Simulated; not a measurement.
# O2H2, PBE: a self-consistent calculation at fixed positions

Program: an electronic-structure code (development build), plane waves with its own PAW datasets. The system is an isolated atom, molecule or cluster in a periodic box.

## Input

Lengths are in Å, energies in eV and positions fractional. Keys for the starting density, mixing and convergence are left out.

```yaml
crystal:
  lattice:
    - [8.774898, 0.0, 0.0]
    - [0.0, 9.710499, 0.0]
    - [0.0, 0.0, 9.2014]
  atoms:
    - { symbol: O, position: [0.554820702, 0.506296119, 0.575455611] }
    - { symbol: O, position: [0.445179298, 0.421316269, 0.518048908] }
    - { symbol: H, position: [0.530692773, 0.597713473, 0.552525614] }
    - { symbol: H, position: [0.484791935, 0.402286527, 0.424544389] }
kpoints:
  mp_grid: { grid: [1, 1, 1], shift: [0.0, 0.0, 0.0] }
magnetization:
  spin_polarized: false
scf:
  occupations: { method: fermi_dirac }
  lower_state_search: "off"
hamiltonian:
  pseudopotentials: { kind: paw }
  xc: pbe
basis:
  ecutwfc: 420
```

## Result

- Free energy: -1162.9436 eV per cell, -290.7359 eV per atom (its zero depends on the PAW datasets)
- Energy extrapolated to zero smearing: -1162.9436 eV per cell
- Valence electrons: 14
- k-points at the start of the run: 1
- Spin: not polarised

Electrons near each atom are the smooth valence density's integral over a sphere (radii in Å: O 0.95, H 0.66). The spheres may overlap, only waves up to 11 Å⁻¹ are summed, and the values aren't ionic charges.

| Atom | Electrons |
|---|---|
| O 1 | 5.98 |
| O 2 | 5.96 |
| H 3 | 1.14 |
| H 4 | 1.12 |

Long-wave Fourier components of the smooth valence density, as its integral over the cell times exp(-iG·r), in electrons:

| h k l | d, Å | Re | Im |
|---|---|---|---|
| 0 1 0 | 9.710 | -12.5 | -2.65 |
| 0 0 1 | 9.201 | -12.6 | 3.38 |
| 1 0 0 | 8.775 | -12.6 | 0.07 |
| 0 1 1 | 6.679 | 11.2 | -0.65 |
| 0 1 -1 | 6.679 | 11.3 | 5.72 |
| 1 1 0 | 6.511 | 10.2 | 2.08 |
| 1 -1 0 | 6.511 | 12.4 | -2.68 |
| 1 0 1 | 6.350 | 10.6 | -2.89 |
| 1 0 -1 | 6.350 | 12.1 | 3.17 |
| 1 1 1 | 5.315 | -8.25 | 0.51 |
| 1 1 -1 | 5.315 | -9.90 | -4.92 |
| 1 -1 1 | 5.315 | -10.5 | 5.36 |
| 1 -1 -1 | 5.315 | -11.9 | -0.63 |
| 0 2 0 | 4.855 | 8.88 | 4.08 |

This state isn't known to be the ground state.
